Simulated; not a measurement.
# Cu4Np4Se8, PBE: a self-consistent calculation at fixed positions

Program: an electronic-structure code (development build), plane waves with its own PAW datasets. The cell matches entry 2221217 of the Crystallography Open Database, at 1.019 times its volume per atom.

## Input

Lengths are in Å, energies in eV and positions fractional. Keys for the starting density, mixing and convergence are left out.

```yaml
crystal:
  lattice:
    - [6.722495, 0.0, 0.0]
    - [0.0, 7.486168, 0.0]
    - [-0.890965, 0.0, 7.096521]
  atoms:
    - { symbol: Cu, position: [0.07, 0.66155, 0.04945] }
    - { symbol: Cu, position: [0.93, 0.16155, 0.45055] }
    - { symbol: Cu, position: [0.93, 0.33845, 0.95055] }
    - { symbol: Cu, position: [0.07, 0.83845, 0.54945] }
    - { symbol: Np, position: [0.30684, 0.04823, 0.19759] }
    - { symbol: Np, position: [0.69316, 0.54823, 0.30241] }
    - { symbol: Np, position: [0.69316, 0.95177, 0.80241] }
    - { symbol: Np, position: [0.30684, 0.45177, 0.69759] }
    - { symbol: Se, position: [0.09977, 0.39107, 0.28075] }
    - { symbol: Se, position: [0.90023, 0.89107, 0.21925] }
    - { symbol: Se, position: [0.90023, 0.60893, 0.71925] }
    - { symbol: Se, position: [0.09977, 0.10893, 0.78075] }
    - { symbol: Se, position: [0.58173, 0.27585, 0.00026] }
    - { symbol: Se, position: [0.41827, 0.77585, 0.49974] }
    - { symbol: Se, position: [0.41827, 0.72415, 0.99974] }
    - { symbol: Se, position: [0.58173, 0.22415, 0.50026] }
kpoints:
  mp_grid: { grid: [3, 3, 3], shift: [0.0, 0.5, 0.5] }
magnetization:
  spin_polarized: false
scf:
  occupations: { method: fermi_dirac }
  lower_state_search: "off"
hamiltonian:
  pseudopotentials: { kind: paw }
  xc: pbe
basis:
  ecutwfc: 420
```

## Result

- Free energy: -128519.2394 eV per cell, -8032.4525 eV per atom (its zero depends on the PAW datasets)
- Energy extrapolated to zero smearing: -128518.0879 eV per cell
- Valence electrons: 264
- k-points at the start of the run: 10
- Spin: not polarised

Electrons near each atom are the smooth valence density's integral over a sphere (radii in Å: Cu 1.40, Np 1.40, Se 1.40). The spheres may overlap, only waves up to 11 Å⁻¹ are summed, and the values aren't ionic charges.

| Atom | Electrons |
|---|---|
| Cu 1 | 18.55 |
| Cu 2 | 18.55 |
| Cu 3 | 18.55 |
| Cu 4 | 18.55 |
| Np 5 | 12.00 |
| Np 6 | 12.00 |
| Np 7 | 12.00 |
| Np 8 | 12.00 |
| Se 9 | 15.13 |
| Se 10 | 15.13 |
| Se 11 | 15.13 |
| Se 12 | 15.13 |
| Se 13 | 15.15 |
| Se 14 | 15.15 |
| Se 15 | 15.15 |
| Se 16 | 15.15 |

Long-wave Fourier components of the smooth valence density, as the integral over the cell of the density times exp(-iG·r), in electrons:

| h k l | d, Å | Re | Im |
|---|---|---|---|
| 1 0 0 | 6.670 | 43.7 | 0.00 |
| 0 1 1 | 5.150 | -21.7 | 0.00 |
| 0 1 -1 | 5.150 | -21.7 | 0.00 |
| 1 1 0 | 4.980 | 19.1 | 0.00 |
| 1 -1 0 | 4.980 | -19.1 | 0.00 |
| 1 1 -1 | 4.267 | -15.8 | 0.00 |
| 1 -1 -1 | 4.267 | -15.8 | 0.00 |
| 1 1 1 | 3.909 | -23.0 | 0.00 |
| 1 -1 1 | 3.909 | -23.0 | 0.00 |
| 0 2 0 | 3.743 | -37.2 | 0.00 |
| 0 0 2 | 3.548 | 28.9 | 0.00 |
| 2 0 0 | 3.335 | 54.7 | 0.00 |
| 0 2 1 | 3.311 | 11.9 | 0.00 |
| 0 2 -1 | 3.311 | -11.9 | 0.00 |

This state isn't known to be the ground state.
